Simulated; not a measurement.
# Ba2PdMgTa2O9, r2SCAN: a self-consistent calculation at fixed positions

Program: an electronic-structure code (development build), plane waves with its own PAW datasets. The cell is a crystal's, with a point defect. It was generated, and needn't be a real material.

## Input

Lengths are in Å, energies in eV and positions fractional. Keys for the starting density, mixing and convergence are left out.

```yaml
crystal:
  lattice:
    - [5.635903, 0.010739, -0.006927]
    - [-2.808646, 4.842911, 0.02367]
    - [-0.00851, 0.028666, 6.907722]
  atoms:
    - { symbol: Ba, position: [0.324551, 0.673609, 0.665856] }
    - { symbol: Ba, position: [0.674541, 0.329936, 0.346456] }
    - { symbol: Pd, position: [0.995797, 0.998426, 0.996708] }
    - { symbol: Mg, position: [0.996036, 0.001383, 0.503897] }
    - { symbol: Ta, position: [0.337277, 0.669288, 0.179241] }
    - { symbol: Ta, position: [0.661, 0.327526, 0.836433] }
    - { symbol: O, position: [0.511498, 0.006157, 0.999141] }
    - { symbol: O, position: [0.998109, 0.49675, 0.001913] }
    - { symbol: O, position: [0.507285, 0.511893, 0.998913] }
    - { symbol: O, position: [0.164313, 0.347055, 0.325221] }
    - { symbol: O, position: [0.66659, 0.844571, 0.324568] }
    - { symbol: O, position: [0.164653, 0.836433, 0.325285] }
    - { symbol: O, position: [0.338773, 0.169319, 0.675365] }
    - { symbol: O, position: [0.83591, 0.662138, 0.674928] }
    - { symbol: O, position: [0.829712, 0.17189, 0.674756] }
kpoints:
  mp_grid: { grid: [4, 4, 3], shift: [0.0, 0.0, 0.0] }
magnetization:
  spin_polarized: false
scf:
  occupations: { method: tetrahedron }
  lower_state_search: "off"
hamiltonian:
  pseudopotentials: { kind: paw }
  xc: r2scan
total_charge: -1
basis:
  ecutwfc: 500
```

## Result

- Free energy: -45851.9938 eV per cell, -3056.7996 eV per atom (its zero depends on the PAW datasets)
- Valence electrons: 129
- k-points at the start of the run: 26
- Spin: not polarised

Electrons near each atom are the smooth valence density's integral over a sphere (radii in Å: Ba 1.40, Pd 1.40, Mg 1.40, Ta 1.40, O 0.95). The spheres may overlap, only waves up to 11 Å⁻¹ are summed, and the values aren't ionic charges.

| Atom | Electrons |
|---|---|
| Ba 1 | 7.48 |
| Ba 2 | 7.49 |
| Pd 3 | 16.87 |
| Mg 4 | 9.94 |
| Ta 5 | 12.23 |
| Ta 6 | 12.24 |
| O 7 | 5.87 |
| O 8 | 5.81 |
| O 9 | 5.82 |
| O 10 | 5.85 |
| O 11 | 5.83 |
| O 12 | 5.80 |
| O 13 | 5.82 |
| O 14 | 5.81 |
| O 15 | 5.82 |

Long-wave Fourier components of the smooth valence density, as its integral over the cell times exp(-iG·r), in electrons:

| h k l | d, Å | Re | Im |
|---|---|---|---|
| 0 0 1 | 6.907 | 10.8 | 0.43 |
| 1 0 0 | 4.881 | 7.75 | 1.47 |
| 1 -1 0 | 4.864 | 5.59 | 0.84 |
| 0 1 0 | 4.848 | 8.16 | -0.07 |
| 1 0 1 | 3.990 | -15.9 | 1.21 |
| 1 -1 -1 | 3.989 | -15.9 | -0.54 |
| 0 1 1 | 3.984 | 10.9 | 0.46 |
| 1 0 -1 | 3.982 | 9.58 | 0.89 |
| 1 -1 1 | 3.965 | 12.4 | 0.64 |
| 0 1 -1 | 3.953 | -15.9 | -0.54 |
| 0 0 2 | 3.454 | 5.83 | 1.21 |
| 1 -1 -2 | 2.825 | 9.86 | -0.22 |
| 0 1 2 | 2.824 | 23.0 | -0.92 |
| 1 0 2 | 2.822 | 8.73 | 1.79 |

This state isn't known to be the ground state.
